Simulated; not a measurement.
# C8Fe2Sr2, r2SCAN: a self-consistent calculation at fixed positions

Program: an electronic-structure code (development build), plane waves with its own PAW datasets. The cell is a known structure type with other elements put in, at an estimated volume. It was generated, and needn't be a real material.

## Input

Lengths are in Å, energies in eV and positions fractional. Keys for the starting density, mixing and convergence are left out.

```yaml
crystal:
  lattice:
    - [-5.445975, 0.0, 0.0]
    - [0.0, 0.0, 3.957994]
    - [0.0, 6.941891, 1.978997]
  atoms:
    - { symbol: C, position: [0.9926, 0.0799, 0.8402] }
    - { symbol: C, position: [0.4926, 0.9201, 0.1598] }
    - { symbol: C, position: [0.2764, 0.669, 0.662] }
    - { symbol: C, position: [0.7764, 0.331, 0.338] }
    - { symbol: Fe, position: [0.99884, 0.58647, 0.82706] }
    - { symbol: Fe, position: [0.49884, 0.41353, 0.17294] }
    - { symbol: Sr, position: [0.54, 0.15076, 0.69848] }
    - { symbol: Sr, position: [0.04, 0.84924, 0.30152] }
    - { symbol: C, position: [0.801, 0.6989, 0.6022] }
    - { symbol: C, position: [0.301, 0.3011, 0.3978] }
    - { symbol: C, position: [0.1645, 0.4689, 0.0622] }
    - { symbol: C, position: [0.6645, 0.5311, 0.9378] }
kpoints:
  mp_grid: { grid: [4, 5, 3], shift: [0.5, 0.5, 0.5] }
magnetization:
  spin_polarized: false
scf:
  occupations: { method: fermi_dirac }
  lower_state_search: "off"
hamiltonian:
  pseudopotentials: { kind: paw }
  xc: r2scan
basis:
  ecutwfc: 500
```

## Result

- Free energy: -18068.8481 eV per cell, -1505.7373 eV per atom (its zero depends on the PAW datasets)
- Energy extrapolated to zero smearing: -18068.6978 eV per cell
- Valence electrons: 84
- k-points at the start of the run: 16
- Spin: not polarised

Electrons near each atom are the smooth valence density's integral over a sphere (radii in Å: C 1.06, Fe 1.40, Sr 1.40). The spheres may overlap, only waves up to 11 Å⁻¹ are summed, and the values aren't ionic charges.

| Atom | Electrons |
|---|---|
| C 1 | 3.38 |
| C 2 | 3.38 |
| C 3 | 3.40 |
| C 4 | 3.40 |
| Fe 5 | 17.21 |
| Fe 6 | 17.21 |
| Sr 7 | 8.33 |
| Sr 8 | 8.33 |
| C 9 | 3.43 |
| C 10 | 3.43 |
| C 11 | 3.50 |
| C 12 | 3.50 |

Long-wave Fourier components of the smooth valence density, as its integral over the cell times exp(-iG·r), in electrons:

| h k l | d, Å | Re | Im |
|---|---|---|---|
| 0 0 1 | 6.942 | 9.35 | 0.00 |
| 1 0 1 | 4.285 | -3.82 | 15.7 |
| 1 0 -1 | 4.285 | 3.82 | -15.7 |
| 0 1 0 | 3.806 | -20.2 | 0.00 |
| 0 1 1 | 3.806 | -20.2 | 0.00 |
| 0 0 2 | 3.471 | -21.9 | 0.00 |
| 1 1 0 | 3.120 | 1.01 | 17.5 |
| 1 1 1 | 3.120 | -1.01 | -17.5 |
| 1 -1 0 | 3.120 | -1.01 | -17.5 |
| 1 -1 -1 | 3.120 | 1.01 | 17.5 |
| 0 1 2 | 3.008 | -2.82 | 0.00 |
| 0 1 -1 | 3.008 | -2.81 | 0.00 |
| 1 0 2 | 2.927 | -1.46 | 25.6 |
| 1 0 -2 | 2.927 | 1.46 | -25.6 |

This state isn't known to be the ground state.
